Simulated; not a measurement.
# Se6Yb2Nd2, r2SCAN: a self-consistent calculation at fixed positions

Program: an electronic-structure code (development build), plane waves with its own PAW datasets. The cell matches entry 1532902 of the Crystallography Open Database, at 1.013 times its volume per atom.

## Input

Lengths are in Å, energies in eV and positions fractional. Keys for the starting density, mixing and convergence are left out.

```yaml
crystal:
  lattice:
    - [2.00943592, 6.55182069, 0.0]
    - [2.00943592, -6.55182069, 0.0]
    - [0.0, 0.0, -9.90180121]
  atoms:
    - { symbol: Se, position: [0.088, 0.912, 0.75] }
    - { symbol: Se, position: [0.912, 0.088, 0.25] }
    - { symbol: Yb, position: [0.0, 0.0, 0.0], spin: 1.0 }
    - { symbol: Yb, position: [0.0, 0.0, 0.5], spin: -1.0 }
    - { symbol: Se, position: [0.35551, 0.64449, 0.9366] }
    - { symbol: Se, position: [0.64449, 0.35551, 0.4366] }
    - { symbol: Se, position: [0.64449, 0.35551, 0.0634] }
    - { symbol: Se, position: [0.35551, 0.64449, 0.5634] }
    - { symbol: Nd, position: [0.74853, 0.25147, 0.75], spin: 3.0 }
    - { symbol: Nd, position: [0.25147, 0.74853, 0.25], spin: -3.0 }
kpoints:
  mp_grid: { grid: [5, 5, 2], shift: [0.5, 0.5, 0.0] }
magnetization:
  spin_polarized: true
scf:
  occupations: { method: fermi_dirac }
hamiltonian:
  pseudopotentials: { kind: paw }
  xc: r2scan
basis:
  ecutwfc: 500
```

## Result

- Free energy: -75191.4626 eV per cell, -7519.1463 eV per atom (its zero depends on the PAW datasets)
- Energy extrapolated to zero smearing: -75191.3679 eV per cell
- Valence electrons: 172
- k-points at the start of the run: 26 (the crystal's symmetry wasn't imposed)
- Spin: collinear
- Total spin moment of the cell: about 0.0 μB

Electrons near each atom are the smooth valence density's integral over a sphere (radii in Å: Se 1.40, Yb 1.40, Nd 1.40). The spheres may overlap, only waves up to 11 Å⁻¹ are summed, and the values aren't ionic charges. The spin moments are the program's own, from other spheres that don't overlap.

| Atom | Electrons | Spin moment, μB |
|---|---|---|
| Se 1 | 15.21 | -0.03 |
| Se 2 | 15.21 | 0.03 |
| Yb 3 | 21.96 | 0.61 |
| Yb 4 | 21.96 | -0.61 |
| Se 5 | 15.12 | 0.00 |
| Se 6 | 15.12 | 0.00 |
| Se 7 | 15.12 | 0.03 |
| Se 8 | 15.12 | -0.03 |
| Nd 9 | 11.37 | 3.06 |
| Nd 10 | 11.37 | -3.06 |

Long-wave Fourier components of the smooth valence density, as its integral over the cell times exp(-iG·r), in electrons:

| h k l | d, Å | Re | Im |
|---|---|---|---|
| 1 -1 0 | 6.552 | 19.3 | 0.00 |
| 1 -1 1 | 5.464 | 4.43 | 0.00 |
| 1 -1 -1 | 5.464 | -4.43 | 0.00 |
| 0 0 2 | 4.951 | 31.3 | 0.00 |
| 1 -1 2 | 3.950 | 34.5 | 0.00 |
| 1 -1 -2 | 3.950 | 34.5 | 0.00 |
| 0 1 0 | 3.842 | 27.2 | 0.00 |
| 1 0 0 | 3.842 | 27.2 | 0.00 |
| 0 1 1 | 3.582 | -11.9 | 0.00 |
| 0 1 -1 | 3.582 | 11.9 | 0.01 |
| 1 0 1 | 3.582 | 11.9 | 0.00 |
| 1 0 -1 | 3.582 | -11.9 | -0.01 |
| 2 -2 0 | 3.276 | -5.94 | 0.00 |
| 2 -2 1 | 3.110 | 25.6 | 0.00 |

This state isn't known to be the ground state. An open f shell has many self-consistent states, and a run often ends in a higher one.
